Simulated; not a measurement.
# VCs2F6, r2SCAN: a self-consistent calculation at fixed positions

Program: an electronic-structure code (development build), plane waves with its own PAW datasets. The cell is a known structure type with other elements put in, at an estimated volume. It was generated, and needn't be a real material.

## Input

Lengths are in Å, energies in eV and positions fractional. Keys for the starting density, mixing and convergence are left out.

```yaml
crystal:
  lattice:
    - [0.0, 4.50515169, 4.50515169]
    - [4.50515169, 0.0, 4.50515169]
    - [4.50515169, 4.50515169, 0.0]
  atoms:
    - { symbol: V, position: [0.0, 0.0, 0.0], spin: 1.0 }
    - { symbol: Cs, position: [0.25, 0.25, 0.25] }
    - { symbol: Cs, position: [0.75, 0.75, 0.75] }
    - { symbol: F, position: [0.788763674, 0.211236326, 0.211236326] }
    - { symbol: F, position: [0.211236326, 0.788763674, 0.788763674] }
    - { symbol: F, position: [0.211236326, 0.788763674, 0.211236326] }
    - { symbol: F, position: [0.788763674, 0.211236326, 0.788763674] }
    - { symbol: F, position: [0.211236326, 0.211236326, 0.788763674] }
    - { symbol: F, position: [0.788763674, 0.788763674, 0.211236326] }
kpoints:
  mp_grid: { grid: [4, 4, 4], shift: [0.0, 0.0, 0.0] }
magnetization:
  spin_polarized: true
scf:
  occupations: { method: gaussian, width: 0.0277 }
hamiltonian:
  pseudopotentials: { kind: paw }
  xc: r2scan
basis:
  ecutwfc: 500
```

## Result

- Free energy: -19159.0456 eV per cell, -2128.7828 eV per atom (its zero depends on the PAW datasets)
- Energy extrapolated to zero smearing: -19159.0456 eV per cell
- Valence electrons: 73
- k-points at the start of the run: 36 (the crystal's symmetry wasn't imposed)
- Spin: collinear
- Total spin moment of the cell: about 1.0 μB

Electrons near each atom are the smooth valence density's integral over a sphere (radii in Å: V 1.40, Cs 1.40, F 0.96). The spheres may overlap, only waves up to 11 Å⁻¹ are summed, and the values aren't ionic charges. The spin moments are the program's own, from other spheres that don't overlap.

| Atom | Electrons | Spin moment, μB |
|---|---|---|
| V 1 | 13.16 | 0.81 |
| Cs 2 | 6.69 | 0.00 |
| Cs 3 | 6.69 | 0.00 |
| F 4 | 6.72 | 0.01 |
| F 5 | 6.72 | 0.01 |
| F 6 | 6.71 | -0.01 |
| F 7 | 6.71 | -0.01 |
| F 8 | 6.71 | -0.01 |
| F 9 | 6.71 | -0.01 |

Long-wave Fourier components of the smooth valence density, as the integral over the cell of the density times exp(-iG·r), in electrons:

| h k l | d, Å | Re | Im |
|---|---|---|---|
| 0 1 0 | 5.202 | 20.0 | 0.00 |
| 1 0 0 | 5.202 | 20.0 | 0.00 |
| 1 1 1 | 5.202 | 20.0 | 0.00 |
| 0 0 1 | 5.202 | 20.0 | 0.00 |
| 0 1 1 | 4.505 | 13.6 | 0.00 |
| 1 0 1 | 4.505 | 13.7 | 0.00 |
| 1 1 0 | 4.505 | 13.7 | 0.00 |
| 1 2 1 | 3.186 | 6.37 | 0.00 |
| 1 -1 0 | 3.186 | 6.37 | 0.00 |
| 2 1 1 | 3.186 | 6.35 | 0.00 |
| 0 1 -1 | 3.186 | 6.49 | 0.00 |
| 1 0 -1 | 3.186 | 6.37 | 0.00 |
| 1 1 2 | 3.186 | 6.37 | 0.00 |
| 0 1 2 | 2.717 | 5.53 | 0.00 |

This state isn't known to be the ground state.
